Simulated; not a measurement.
# Co3YbB2, PBE: a self-consistent calculation at fixed positions

Program: an electronic-structure code (development build), plane waves with its own PAW datasets. The cell is strained, with displaced atoms. It was generated, and needn't be a real material.

## Input

Lengths are in Å, energies in eV and positions fractional. Keys for the starting density, mixing and convergence are left out.

```yaml
crystal:
  lattice:
    - [5.052888, 0.010691, 0.046969]
    - [-2.517186, 4.476183, -0.035835]
    - [0.028454, -0.00864, 3.063143]
  atoms:
    - { symbol: Co, position: [0.525798, 0.011557, 0.443964], spin: 3, spin_axis: [0.00929, -0.00282, 0.99995] }
    - { symbol: Co, position: [0.442289, 0.406558, 0.477812], spin: -3, spin_axis: [0.00929, -0.00282, 0.99995] }
    - { symbol: Co, position: [0.976144, 0.483315, 0.523706], spin: 3, spin_axis: [0.00929, -0.00282, 0.99995] }
    - { symbol: Yb, position: [0.031086, 0.043491, 0.023697], spin: -1, spin_axis: [0.00929, -0.00282, 0.99995] }
    - { symbol: B, position: [0.34982, 0.660752, 0.001776] }
    - { symbol: B, position: [0.638605, 0.377194, 0.033362] }
kpoints:
  mp_grid: { grid: [4, 4, 6], shift: [0.5, 0.5, 0.5] }
magnetization:
  noncollinear: true
  spin_orbit: false
scf:
  occupations: { method: fermi_dirac, width: 0.0198 }
hamiltonian:
  pseudopotentials: { kind: paw }
  xc: pbe
basis:
  ecutwfc: 420
```

## Result

- Free energy: -29485.3323 eV per cell, -4914.2220 eV per atom (its zero depends on the PAW datasets)
- Energy extrapolated to zero smearing: -29485.3269 eV per cell
- Valence electrons: 81
- k-points at the start of the run: 48
- Spin: spinor wavefunctions, with every site's spin moment under 0.01 μB

Electrons near each atom are the smooth valence density's integral over a sphere (radii in Å: Co 1.39, Yb 1.40, B 1.15). The spheres may overlap, only waves up to 11 Å⁻¹ are summed, and the values aren't ionic charges.

| Atom | Electrons |
|---|---|
| Co 1 | 17.05 |
| Co 2 | 17.77 |
| Co 3 | 17.02 |
| Yb 4 | 22.36 |
| B 5 | 2.75 |
| B 6 | 3.34 |

Long-wave Fourier components of the smooth valence density, as its integral over the cell times exp(-iG·r), in electrons:

| h k l | d, Å | Re | Im |
|---|---|---|---|
| 0 1 0 | 4.481 | 4.22 | -15.8 |
| 1 0 0 | 4.409 | 3.06 | -4.57 |
| 1 -1 0 | 4.393 | 3.74 | -1.26 |
| 0 0 1 | 3.063 | -18.0 | -7.15 |
| 1 1 0 | 2.576 | -0.50 | 2.25 |
| 1 -2 0 | 2.567 | 7.62 | 13.6 |
| 0 1 -1 | 2.535 | 24.5 | 10.7 |
| 1 -1 1 | 2.535 | 25.0 | 1.67 |
| 1 0 1 | 2.531 | 22.5 | 2.89 |
| 2 -1 0 | 2.526 | 4.69 | -7.90 |
| 0 1 1 | 2.522 | 20.9 | -1.73 |
| 1 0 -1 | 2.500 | 23.3 | -7.34 |
| 1 -1 -1 | 2.490 | 24.6 | 4.56 |
| 0 2 0 | 2.241 | 35.6 | 3.58 |

This state isn't known to be the ground state.
